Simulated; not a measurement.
# Ag2N2Mn6, a composed functional +U: a self-consistent calculation at fixed positions

Program: an electronic-structure code (development build), plane waves with its own PAW datasets. The cell is a slab in vacuum. It was generated, and needn't be a real material.

## Input

Lengths are in Å, energies in eV and positions fractional. Keys for the starting density, mixing and convergence are left out.

```yaml
crystal:
  lattice:
    - [4.076975, 0.0, 0.0]
    - [0.019233, -4.049039, 0.0]
    - [0.0, 0.0, 18.790921]
  atoms:
    - { symbol: Ag, position: [0.968466, 0.95514, 0.165463] }
    - { symbol: Ag, position: [0.980527, 0.048846, 0.382973] }
    - { symbol: "N", position: [0.529094, 0.503527, 0.057867] }
    - { symbol: "N", position: [0.460746, 0.49125, 0.279236] }
    - { symbol: Mn, position: [0.5012, 0.039379, 0.056827] }
    - { symbol: Mn, position: [0.526964, 0.007143, 0.261693] }
    - { symbol: Mn, position: [0.999037, 0.463733, 0.053931] }
    - { symbol: Mn, position: [0.993722, 0.517631, 0.265955] }
    - { symbol: Mn, position: [0.507417, 0.493163, 0.152096] }
    - { symbol: Mn, position: [0.519246, 0.520001, 0.387472] }
kpoints:
  mp_grid: { grid: [5, 5, 1], shift: [0.0, 0.0, 0.0] }
magnetization:
  spin_polarized: false
scf:
  occupations: { method: gaussian, width: 0.0111 }
  lower_state_search: "off"
hamiltonian:
  pseudopotentials: { kind: paw }
  xc: { exchange: slater, correlation: lyp }
  hubbard:
    projectors: all-electron-ortho-atomic
    sites: [{ species: Mn, l: d, u_eff: 4.43 }]
basis:
  ecutwfc: 420
```

## Result

- Free energy: -38393.3366 eV per cell, -3839.3337 eV per atom (its zero depends on the PAW datasets)
- Energy extrapolated to zero smearing: -38393.3366 eV per cell
- Valence electrons: 138
- k-points at the start of the run: 13
- Spin: not polarised

Electrons near each atom are the smooth valence density's integral over a sphere (radii in Å: Ag 1.40, N 1.02, Mn 1.40). The spheres may overlap, only waves up to 11 Å⁻¹ are summed, and the values aren't ionic charges.

| Atom | Electrons |
|---|---|
| Ag 1 | 18.21 |
| Ag 2 | 17.98 |
| N 3 | 5.04 |
| N 4 | 4.85 |
| Mn 5 | 14.61 |
| Mn 6 | 14.54 |
| Mn 7 | 14.51 |
| Mn 8 | 14.56 |
| Mn 9 | 14.89 |
| Mn 10 | 14.15 |

Eigenvalues of the Hubbard occupation matrices (for one spin):

- Mn 5 3d: 0.10 0.25 0.70 0.90 0.95
- Mn 6 3d: 0.11 0.27 0.71 0.88 0.94
- Mn 7 3d: 0.06 0.21 0.77 0.89 0.96
- Mn 8 3d: 0.16 0.27 0.59 0.92 0.94
- Mn 9 3d: 0.19 0.30 0.58 0.91 0.93
- Mn 10 3d: 0.04 0.14 0.87 0.93 0.95

Long-wave Fourier components of the smooth valence density, as its integral over the cell times exp(-iG·r), in electrons:

| h k l | d, Å | Re | Im |
|---|---|---|---|
| 0 0 1 | 18.791 | 21.9 | -96.8 |
| 0 0 2 | 9.396 | -16.7 | -12.1 |
| 0 0 3 | 6.264 | 12.2 | -26.9 |
| 0 0 4 | 4.698 | -14.0 | -12.1 |
| 1 0 0 | 4.077 | -2.00 | 9.32 |
| 0 1 0 | 4.049 | -3.19 | -4.38 |
| 1 0 1 | 3.984 | 2.36 | 0.40 |
| 1 0 -1 | 3.984 | -11.7 | -0.05 |
| 0 1 1 | 3.958 | -4.21 | -0.62 |
| 0 1 -1 | 3.958 | -3.73 | -1.92 |
| 0 0 5 | 3.758 | 12.9 | -13.8 |
| 1 0 2 | 3.740 | -2.06 | 1.51 |
| 1 0 -2 | 3.740 | -2.83 | -5.67 |
| 0 1 2 | 3.718 | -0.72 | -5.27 |

This state isn't known to be the ground state.
